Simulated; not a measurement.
# Y2Cl2O4H4, a composed functional: a self-consistent calculation at fixed positions

Program: an electronic-structure code (development build), plane waves with its own PAW datasets. The cell is a known structure type with other elements put in, at an estimated volume. It was generated, and needn't be a real material.

## Input

Lengths are in Å, energies in eV and positions fractional. Keys for the starting density, mixing and convergence are left out.

```yaml
crystal:
  lattice:
    - [6.216256, 0.0, 0.0]
    - [0.0, 3.531683, 0.0]
    - [-1.695174, 0.0, 6.363774]
  atoms:
    - { symbol: "Y", position: [0.27931, 0.25, 0.10637] }
    - { symbol: "Y", position: [0.72069, 0.75, 0.89363] }
    - { symbol: Cl, position: [0.2271, 0.75, 0.4222] }
    - { symbol: Cl, position: [0.7729, 0.25, 0.5778] }
    - { symbol: O, position: [0.1052, 0.75, 0.906] }
    - { symbol: O, position: [0.8948, 0.25, 0.094] }
    - { symbol: H, position: [0.131, 0.75, 0.7645] }
    - { symbol: H, position: [0.869, 0.25, 0.2355] }
    - { symbol: O, position: [0.5412, 0.75, 0.1582] }
    - { symbol: O, position: [0.4588, 0.25, 0.8418] }
    - { symbol: H, position: [0.6442, 0.75, 0.2996] }
    - { symbol: H, position: [0.3558, 0.25, 0.7004] }
kpoints:
  mp_grid: { grid: [3, 5, 3], shift: [0.5, 0.0, 0.0] }
magnetization:
  spin_polarized: false
scf:
  occupations: { method: fermi_dirac }
  lower_state_search: "off"
hamiltonian:
  pseudopotentials: { kind: paw }
  xc: { exchange: r2scan, correlation: pbe }
basis:
  ecutwfc: 500
```

## Result

- Free energy: -12241.8088 eV per cell, -1020.1507 eV per atom (its zero depends on the PAW datasets)
- Energy extrapolated to zero smearing: -12241.8088 eV per cell
- Valence electrons: 64
- k-points at the start of the run: 15
- Spin: not polarised

Electrons near each atom are the smooth valence density's integral over a sphere (radii in Å: Y 1.40, Cl 1.28, O 0.95, H 0.66). The spheres may overlap, only waves up to 11 Å⁻¹ are summed, and the values aren't ionic charges.

| Atom | Electrons |
|---|---|
| Y 1 | 8.87 |
| Y 2 | 8.87 |
| Cl 3 | 6.31 |
| Cl 4 | 6.31 |
| O 5 | 5.94 |
| O 6 | 5.94 |
| H 7 | 1.00 |
| H 8 | 1.00 |
| O 9 | 5.94 |
| O 10 | 5.94 |
| H 11 | 1.01 |
| H 12 | 1.01 |

Long-wave Fourier components of the smooth valence density, as its integral over the cell times exp(-iG·r), in electrons:

| h k l | d, Å | Re | Im |
|---|---|---|---|
| 0 0 1 | 6.364 | 18.6 | 0.00 |
| 1 0 0 | 6.007 | -3.36 | 0.00 |
| 1 0 -1 | 5.068 | 4.65 | 0.00 |
| 1 0 1 | 3.896 | -6.50 | 0.00 |
| 0 0 2 | 3.182 | 4.83 | 0.00 |
| 1 0 -2 | 3.169 | 3.44 | 0.00 |
| 0 1 1 | 3.088 | -0.55 | 0.00 |
| 0 1 -1 | 3.088 | 0.55 | 0.00 |
| 2 0 -1 | 3.034 | 2.03 | 0.00 |
| 2 0 0 | 3.003 | -6.65 | 0.00 |
| 1 1 -1 | 2.897 | 0.81 | 0.00 |
| 1 -1 -1 | 2.897 | -0.81 | 0.00 |
| 1 1 1 | 2.617 | -18.7 | 0.00 |
| 1 -1 1 | 2.617 | 18.7 | 0.00 |

This state isn't known to be the ground state.
